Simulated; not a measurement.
# Sb2Na2Ti2O, a composed functional: a self-consistent calculation at fixed positions

Program: an electronic-structure code (development build), plane waves with its own PAW datasets. The cell is strained, with displaced atoms. It was generated, and needn't be a real material.

## Input

Lengths are in Å, energies in eV and positions fractional. Keys for the starting density, mixing and convergence are left out.

```yaml
crystal:
  lattice:
    - [0.017483, 4.280262, -0.020598]
    - [4.145452, 0.017483, -0.002403]
    - [2.086259, 2.189939, -8.232091]
  atoms:
    - { symbol: Sb, position: [0.105055, 0.080426, 0.757913] }
    - { symbol: Sb, position: [0.860312, 0.925254, 0.250797] }
    - { symbol: Na, position: [0.325976, 0.231982, 0.399269] }
    - { symbol: Na, position: [0.624688, 0.731519, 0.598711] }
    - { symbol: Ti, position: [0.449467, 0.978784, 0.00951] }
    - { symbol: Ti, position: [0.999699, 0.45859, 0.006225] }
    - { symbol: O, position: [0.505292, 0.535842, 0.999563] }
kpoints:
  mp_grid: { grid: [4, 5, 3], shift: [0.0, 0.0, 0.5] }
magnetization:
  spin_polarized: false
scf:
  occupations: { method: fermi_dirac }
  lower_state_search: "off"
hamiltonian:
  pseudopotentials: { kind: paw }
  xc:
    exchange: { pbe: { weight: 1.0, kappa: 0.833, mu: 0.1 } }
    correlation: lda
basis:
  ecutwfc: 420
```

## Result

- Free energy: -21374.5050 eV per cell, -3053.5007 eV per atom (its zero depends on the PAW datasets)
- Energy extrapolated to zero smearing: -21374.4343 eV per cell
- Valence electrons: 78
- k-points at the start of the run: 31
- Spin: not polarised

Electrons near each atom are the smooth valence density's integral over a sphere (radii in Å: Sb 1.40, Na 1.40, Ti 1.40, O 0.95). The spheres may overlap, only waves up to 11 Å⁻¹ are summed, and the values aren't ionic charges.

| Atom | Electrons |
|---|---|
| Sb 1 | 13.28 |
| Sb 2 | 13.36 |
| Na 3 | 8.36 |
| Na 4 | 8.34 |
| Ti 5 | 11.17 |
| Ti 6 | 10.97 |
| O 7 | 5.70 |

Long-wave Fourier components of the smooth valence density, as its integral over the cell times exp(-iG·r), in electrons:

| h k l | d, Å | Re | Im |
|---|---|---|---|
| 0 0 1 | 8.220 | 14.8 | -1.17 |
| 1 0 1 | 4.152 | 11.2 | -1.22 |
| 1 0 0 | 4.132 | 2.64 | -2.26 |
| 0 0 2 | 4.110 | 5.26 | -0.46 |
| 0 1 1 | 4.021 | -2.60 | -1.73 |
| 0 1 0 | 4.019 | 14.7 | -0.34 |
| 1 0 2 | 3.389 | -10.1 | -1.47 |
| 1 0 -1 | 3.357 | -4.27 | -2.30 |
| 0 1 2 | 3.308 | -8.07 | 2.57 |
| 0 1 -1 | 3.304 | -4.95 | 1.05 |
| 1 1 1 | 2.990 | 20.4 | -0.90 |
| 1 -1 0 | 2.965 | 17.8 | 3.98 |
| 1 1 2 | 2.817 | -23.9 | -7.79 |
| 1 1 0 | 2.803 | -13.6 | -8.27 |

This state isn't known to be the ground state.
